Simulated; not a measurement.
# Ni4B4Y3Cl3, a composed functional: a self-consistent calculation at fixed positions

Program: an electronic-structure code (development build), plane waves with its own PAW datasets. The cell is a known structure type with other elements put in, at an estimated volume. It was generated, and needn't be a real material.

## Input

Lengths are in Å, energies in eV and positions fractional. Keys for the starting density, mixing and convergence are left out.

```yaml
crystal:
  lattice:
    - [0.0, 3.908447, 0.0]
    - [3.908447, 0.0, 0.0]
    - [1.954223, 1.954223, -14.080635]
  atoms:
    - { symbol: Ni, position: [0.10105, 0.60105, 0.7979] }
    - { symbol: Ni, position: [0.60105, 0.10105, 0.7979] }
    - { symbol: Ni, position: [0.89895, 0.39895, 0.2021] }
    - { symbol: Ni, position: [0.39895, 0.89895, 0.2021] }
    - { symbol: B, position: [0.1471, 0.1471, 0.7058] }
    - { symbol: B, position: [0.8529, 0.8529, 0.2942] }
    - { symbol: B, position: [0.5578, 0.5578, 0.8844] }
    - { symbol: B, position: [0.4422, 0.4422, 0.1156] }
    - { symbol: "Y", position: [0.0, 0.0, 0.0] }
    - { symbol: Cl, position: [0.2037, 0.2037, 0.5926] }
    - { symbol: Cl, position: [0.7963, 0.7963, 0.4074] }
    - { symbol: Cl, position: [0.5, 0.5, 0.0] }
    - { symbol: "Y", position: [0.29935, 0.29935, 0.4013] }
    - { symbol: "Y", position: [0.70065, 0.70065, 0.5987] }
kpoints:
  mp_grid: { grid: [5, 5, 2], shift: [0.0, 0.0, 0.0] }
magnetization:
  spin_polarized: false
scf:
  occupations: { method: fermi_dirac }
  lower_state_search: "off"
hamiltonian:
  pseudopotentials: { kind: paw }
  xc:
    exchange: { pbe: { weight: 1.0, kappa: 1.074, mu: 0.27 } }
    correlation: pbe
basis:
  ecutwfc: 420
```

## Result

- Free energy: -39009.1434 eV per cell, -2786.3674 eV per atom (its zero depends on the PAW datasets)
- Energy extrapolated to zero smearing: -39009.0063 eV per cell
- Valence electrons: 138
- k-points at the start of the run: 18
- Spin: not polarised

Electrons near each atom are the smooth valence density's integral over a sphere (radii in Å: Ni 1.38, B 1.15, Y 1.40, Cl 1.28). The spheres may overlap, only waves up to 11 Å⁻¹ are summed, and the values aren't ionic charges.

| Atom | Electrons |
|---|---|
| Ni 1 | 17.44 |
| Ni 2 | 17.44 |
| Ni 3 | 17.44 |
| Ni 4 | 17.44 |
| B 5 | 3.28 |
| B 6 | 3.28 |
| B 7 | 3.20 |
| B 8 | 3.20 |
| Y 9 | 8.81 |
| Cl 10 | 6.79 |
| Cl 11 | 6.79 |
| Cl 12 | 7.10 |
| Y 13 | 8.95 |
| Y 14 | 8.95 |

Long-wave Fourier components of the smooth valence density, as its integral over the cell times exp(-iG·r), in electrons:

| h k l | d, Å | Re | Im |
|---|---|---|---|
| 0 0 1 | 14.081 | 12.7 | 0.00 |
| 0 0 2 | 7.040 | -34.0 | 0.00 |
| 0 0 3 | 4.694 | -30.4 | 0.00 |
| 0 1 0 | 3.871 | -0.52 | 0.00 |
| 0 1 1 | 3.871 | -0.52 | 0.00 |
| 1 0 0 | 3.871 | -0.52 | 0.00 |
| 1 0 1 | 3.871 | -0.52 | 0.00 |
| 0 1 -1 | 3.608 | 0.98 | 0.00 |
| 1 0 -1 | 3.608 | 0.98 | 0.00 |
| 0 1 2 | 3.608 | 0.98 | 0.00 |
| 1 0 2 | 3.608 | 0.98 | 0.00 |
| 0 0 4 | 3.520 | 14.0 | 0.00 |
| 0 1 3 | 3.211 | -1.53 | 0.00 |
| 0 1 -2 | 3.211 | -1.53 | 0.00 |

This state isn't known to be the ground state.
